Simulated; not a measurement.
# Mo2Al2B2, r2SCAN: a self-consistent calculation at fixed positions

Program: an electronic-structure code (development build), plane waves with its own PAW datasets. The cell is strained, with displaced atoms. It was generated, and needn't be a real material.

## Input

Lengths are in Å, energies in eV and positions fractional. Keys for the starting density, mixing and convergence are left out.

```yaml
crystal:
  lattice:
    - [3.185382, -0.01138, 0.008922]
    - [1.617464, -6.837486, 0.057845]
    - [-0.008616, 0.023682, -3.081354]
  atoms:
    - { symbol: Mo, position: [0.07767, 0.815722, 0.719479] }
    - { symbol: Mo, position: [0.93253, 0.171527, 0.265719] }
    - { symbol: Al, position: [0.307511, 0.380796, 0.754252] }
    - { symbol: Al, position: [0.703968, 0.611782, 0.214807] }
    - { symbol: B, position: [0.458709, 0.084603, 0.765843] }
    - { symbol: B, position: [0.563777, 0.936114, 0.243394] }
kpoints:
  mp_grid: { grid: [6, 3, 6], shift: [0.5, 0.0, 0.0] }
magnetization:
  spin_polarized: false
scf:
  occupations: { method: fermi_dirac }
  lower_state_search: "off"
hamiltonian:
  pseudopotentials: { kind: paw }
  xc: r2scan
basis:
  ecutwfc: 500
```

## Result

- Free energy: -11331.3041 eV per cell, -1888.5507 eV per atom (its zero depends on the PAW datasets)
- Energy extrapolated to zero smearing: -11331.2839 eV per cell
- Valence electrons: 40
- k-points at the start of the run: 54
- Spin: not polarised

Electrons near each atom are the smooth valence density's integral over a sphere (radii in Å: Mo 1.40, Al 1.40, B 1.15). The spheres may overlap, only waves up to 11 Å⁻¹ are summed, and the values aren't ionic charges.

| Atom | Electrons |
|---|---|
| Mo 1 | 13.09 |
| Mo 2 | 13.24 |
| Al 3 | 2.73 |
| Al 4 | 2.64 |
| B 5 | 3.42 |
| B 6 | 3.38 |

Long-wave Fourier components of the smooth valence density, as the integral over the cell of the density times exp(-iG·r), in electrons:

| h k l | d, Å | Re | Im |
|---|---|---|---|
| 0 1 0 | 6.831 | 12.0 | 0.07 |
| 0 2 0 | 3.416 | -8.69 | -1.12 |
| 1 1 0 | 3.107 | 9.30 | 0.52 |
| 1 0 0 | 3.097 | 11.3 | -0.23 |
| 0 0 1 | 3.081 | -1.97 | -0.10 |
| 0 1 -1 | 2.825 | 10.4 | 0.01 |
| 0 1 1 | 2.792 | -11.9 | -1.27 |
| 1 2 0 | 2.619 | -4.14 | 0.24 |
| 1 -1 0 | 2.602 | -1.12 | -0.01 |
| 0 2 -1 | 2.306 | 8.26 | 0.46 |
| 0 3 0 | 2.277 | -10.1 | -1.29 |
| 0 2 1 | 2.270 | -5.97 | -1.18 |
| 1 1 -1 | 2.197 | 5.06 | -0.15 |
| 1 0 -1 | 2.186 | -6.19 | 0.49 |

This state isn't known to be the ground state.
